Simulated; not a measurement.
# Hf2MgHO6, PBE: a self-consistent calculation at fixed positions

Program: an electronic-structure code (development build), plane waves with its own PAW datasets. The cell is a known structure type with other elements put in, then strained and with its atoms displaced. It was generated, and needn't be a real material.

## Input

Lengths are in Å, energies in eV and positions fractional. Keys for the starting density, mixing and convergence are left out.

```yaml
crystal:
  lattice:
    - [-0.02744, 3.542819, 3.630994]
    - [3.584258, -0.02804, 3.631594]
    - [3.583077, 3.542237, -0.026859]
  atoms:
    - { symbol: Hf, position: [0.264924, 0.232939, 0.238784] }
    - { symbol: Hf, position: [0.792755, 0.727518, 0.762517] }
    - { symbol: Mg, position: [0.989725, 0.000372, 0.985175] }
    - { symbol: H, position: [0.514793, 0.459301, 0.507619] }
    - { symbol: O, position: [0.694776, 0.271282, 0.312096] }
    - { symbol: O, position: [0.222587, 0.771289, 0.234557] }
    - { symbol: O, position: [0.298455, 0.722722, 0.725229] }
    - { symbol: O, position: [0.766276, 0.255583, 0.737212] }
    - { symbol: O, position: [0.293122, 0.235454, 0.757516] }
    - { symbol: O, position: [0.728302, 0.675075, 0.340707] }
kpoints:
  mp_grid: { grid: [4, 4, 4], shift: [0.0, 0.5, 0.5] }
magnetization:
  spin_polarized: false
scf:
  occupations: { method: fermi_dirac }
  lower_state_search: "off"
hamiltonian:
  pseudopotentials: { kind: paw }
  xc: pbe
basis:
  ecutwfc: 420
```

## Result

- Free energy: -36784.8695 eV per cell, -3678.4869 eV per atom (its zero depends on the PAW datasets)
- Energy extrapolated to zero smearing: -36784.7875 eV per cell
- Valence electrons: 99
- k-points at the start of the run: 32
- Spin: not polarised

Electrons near each atom are the smooth valence density's integral over a sphere (radii in Å: Hf 1.40, Mg 1.40, H 0.66, O 0.95). The spheres may overlap, only waves up to 11 Å⁻¹ are summed, and the values aren't ionic charges.

| Atom | Electrons |
|---|---|
| Hf 1 | 23.49 |
| Hf 2 | 23.47 |
| Mg 3 | 11.72 |
| H 4 | 0.50 |
| O 5 | 5.63 |
| O 6 | 5.70 |
| O 7 | 5.62 |
| O 8 | 5.73 |
| O 9 | 5.65 |
| O 10 | 5.57 |

Long-wave Fourier components of the smooth valence density, as its integral over the cell times exp(-iG·r), in electrons:

| h k l | d, Å | Re | Im |
|---|---|---|---|
| 0 1 0 | 4.168 | 3.90 | -0.89 |
| 1 0 0 | 4.166 | 7.02 | -0.03 |
| 0 0 1 | 4.165 | 5.27 | 1.93 |
| 1 1 1 | 4.124 | 0.12 | 1.72 |
| 1 1 0 | 3.645 | -19.1 | 0.78 |
| 0 1 1 | 3.597 | -18.7 | -3.13 |
| 1 0 1 | 3.556 | -19.5 | 2.32 |
| 1 0 -1 | 2.570 | 32.0 | -8.74 |
| 0 1 -1 | 2.555 | 31.3 | 1.82 |
| 1 2 1 | 2.551 | 30.3 | 1.82 |
| 1 -1 0 | 2.539 | 28.6 | -12.5 |
| 2 1 1 | 2.536 | 28.3 | -5.42 |
| 1 1 2 | 2.519 | 28.5 | -2.87 |
| 1 1 -1 | 2.198 | 5.85 | 1.36 |

This state isn't known to be the ground state.
